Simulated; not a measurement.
# FeCr, PBE: a self-consistent calculation at fixed positions

Program: an electronic-structure code (development build), plane waves with its own PAW datasets. The cell is a known structure type with other elements put in, at an estimated volume. It was generated, and needn't be a real material.

## Input

Lengths are in Å, energies in eV and positions fractional. Keys for the starting density, mixing and convergence are left out.

```yaml
crystal:
  lattice:
    - [2.65234574, 0.0, 0.0]
    - [-1.32617287, 2.29699879, 0.0]
    - [0.0, 0.0, 4.2968001]
  atoms:
    - { symbol: Fe, position: [0.333333333, 0.666666667, 0.25], spin: 3.31, spin_axis: [0.0, 0.0, 1.0] }
    - { symbol: Cr, position: [0.666666667, 0.333333333, 0.75], spin: 2.48, spin_axis: [0.91701, 0.0, -0.39887] }
kpoints:
  mp_grid: { grid: [8, 8, 4], shift: [0.0, 0.0, 0.0] }
magnetization:
  noncollinear: true
  spin_orbit: false
scf:
  occupations: { method: fermi_dirac }
hamiltonian:
  pseudopotentials: { kind: paw }
  xc: pbe
basis:
  ecutwfc: 420
```

## Result

The moments were held by a constraint that the input above leaves out: spin_locking {"lock_directions": true}.

- Free energy: -7857.4777 eV per cell, -3928.7389 eV per atom (its zero depends on the PAW datasets)
- Energy extrapolated to zero smearing: -7857.4148 eV per cell
- Valence electrons: 30
- k-points at the start of the run: 30
- Spin: spinor wavefunctions
- Total spin moment of the cell: about (0.4, 0.0, 1.5) μB

Electrons near each atom are the smooth valence density's integral over a sphere (radii in Å: Fe 1.40, Cr 1.40). The spheres may overlap, only waves up to 11 Å⁻¹ are summed, and the values aren't ionic charges. The spin moments are the program's own, under a smooth weight round each atom that overlaps its neighbours', so an atom can show some of a neighbour's spin and they needn't add up to the total.

| Atom | Electrons | Spin moment (x, y, z), μB |
|---|---|---|
| Fe 1 | 15.74 | 0.01, 0.00, 1.65 |
| Cr 2 | 13.52 | 0.34, 0.00, -0.14 |

Long-wave Fourier components of the smooth valence density, as its integral over the cell times exp(-iG·r), in electrons:

| h k l | d, Å | Re | Im |
|---|---|---|---|
| 0 0 1 | 4.297 | 0.00 | -2.09 |
| 0 1 0 | 2.297 | -8.49 | 1.68 |
| 1 0 0 | 2.297 | -8.49 | -1.68 |
| 1 -1 0 | 2.297 | -8.49 | 1.68 |
| 0 0 2 | 2.148 | -16.0 | 0.00 |
| 0 1 1 | 2.026 | 13.0 | 0.91 |
| 0 1 -1 | 2.026 | -13.0 | -0.91 |
| 1 0 1 | 2.026 | -13.0 | 0.91 |
| 1 0 -1 | 2.026 | 13.0 | -0.91 |
| 1 -1 1 | 2.026 | 13.0 | 0.91 |
| 1 -1 -1 | 2.026 | -13.0 | -0.91 |
| 0 1 2 | 1.569 | 5.58 | -1.30 |
| 0 1 -2 | 1.569 | 5.58 | -1.30 |
| 1 0 2 | 1.569 | 5.58 | 1.30 |
